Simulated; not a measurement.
# Mn2Nb4Sn8Pd, RPBE: a self-consistent calculation at fixed positions

Program: an electronic-structure code (development build), plane waves with its own PAW datasets. The cell is a crystal's, with a point defect. It was generated, and needn't be a real material.

## Input

Lengths are in Å, energies in eV and positions fractional. Keys for the starting density, mixing and convergence are left out.

```yaml
crystal:
  lattice:
    - [0.114497, 5.491039, 5.821374]
    - [5.604126, 0.02087, 5.915002]
    - [5.643494, 5.624035, -0.018499]
  atoms:
    - { symbol: Mn, position: [0.996298, 0.005231, 0.002329] }
    - { symbol: Mn, position: [0.254673, 0.252232, 0.245461] }
    - { symbol: Nb, position: [0.630507, 0.624696, 0.625095] }
    - { symbol: Nb, position: [0.122709, 0.623547, 0.629341] }
    - { symbol: Nb, position: [0.607524, 0.625618, 0.134613] }
    - { symbol: Nb, position: [0.641975, 0.127863, 0.607664] }
    - { symbol: Sn, position: [0.391408, 0.386891, 0.390403] }
    - { symbol: Sn, position: [0.414946, 0.852478, 0.861585] }
    - { symbol: Sn, position: [0.3872, 0.381203, 0.836796] }
    - { symbol: Sn, position: [0.863584, 0.405432, 0.855593] }
    - { symbol: Sn, position: [0.841, 0.394311, 0.380467] }
    - { symbol: Sn, position: [0.863757, 0.867668, 0.84443] }
    - { symbol: Sn, position: [0.388836, 0.838777, 0.378174] }
    - { symbol: Sn, position: [0.872379, 0.8529, 0.413726] }
    - { symbol: Pd, position: [0.027632, 0.186216, 0.150853] }
kpoints:
  mp_grid: { grid: [3, 3, 3], shift: [0.0, 0.0, 0.0] }
magnetization:
  spin_polarized: false
scf:
  occupations: { method: gaussian, width: 0.0132 }
  lower_state_search: "off"
hamiltonian:
  pseudopotentials: { kind: paw }
  xc: rpbe
basis:
  ecutwfc: 420
```

## Result

- Free energy: -81271.1832 eV per cell, -5418.0789 eV per atom (its zero depends on the PAW datasets)
- Energy extrapolated to zero smearing: -81271.1810 eV per cell
- Valence electrons: 212
- k-points at the start of the run: 14
- Spin: not polarised

Electrons near each atom are the smooth valence density's integral over a sphere (radii in Å: Mn 1.40, Nb 1.40, Sn 1.40, Pd 1.40). The spheres may overlap, only waves up to 11 Å⁻¹ are summed, and the values aren't ionic charges.

| Atom | Electrons |
|---|---|
| Mn 1 | 14.34 |
| Mn 2 | 14.26 |
| Nb 3 | 11.55 |
| Nb 4 | 11.61 |
| Nb 5 | 11.55 |
| Nb 6 | 11.57 |
| Sn 7 | 12.50 |
| Sn 8 | 12.45 |
| Sn 9 | 12.41 |
| Sn 10 | 12.52 |
| Sn 11 | 12.60 |
| Sn 12 | 12.48 |
| Sn 13 | 12.45 |
| Sn 14 | 12.49 |
| Pd 15 | 17.38 |

Long-wave Fourier components of the smooth valence density, as its integral over the cell times exp(-iG·r), in electrons:

| h k l | d, Å | Re | Im |
|---|---|---|---|
| 0 0 1 | 6.609 | -2.34 | -3.84 |
| 1 1 1 | 6.581 | -20.5 | -23.8 |
| 0 1 0 | 6.539 | -4.67 | -5.32 |
| 1 0 0 | 6.401 | 6.56 | 7.48 |
| 1 1 0 | 5.876 | 5.77 | -15.2 |
| 0 1 1 | 5.565 | -7.48 | -14.7 |
| 1 0 1 | 5.545 | 3.77 | -14.1 |
| 0 1 -1 | 4.074 | 39.7 | -4.81 |
| 1 2 1 | 4.068 | 12.7 | 4.68 |
| 1 0 -1 | 4.013 | 35.5 | 4.39 |
| 2 1 1 | 3.993 | 15.0 | -7.59 |
| 1 1 2 | 3.984 | 13.0 | 3.66 |
| 1 -1 0 | 3.874 | 33.0 | 12.8 |
| 1 2 0 | 3.529 | 12.3 | 13.0 |

This state isn't known to be the ground state.
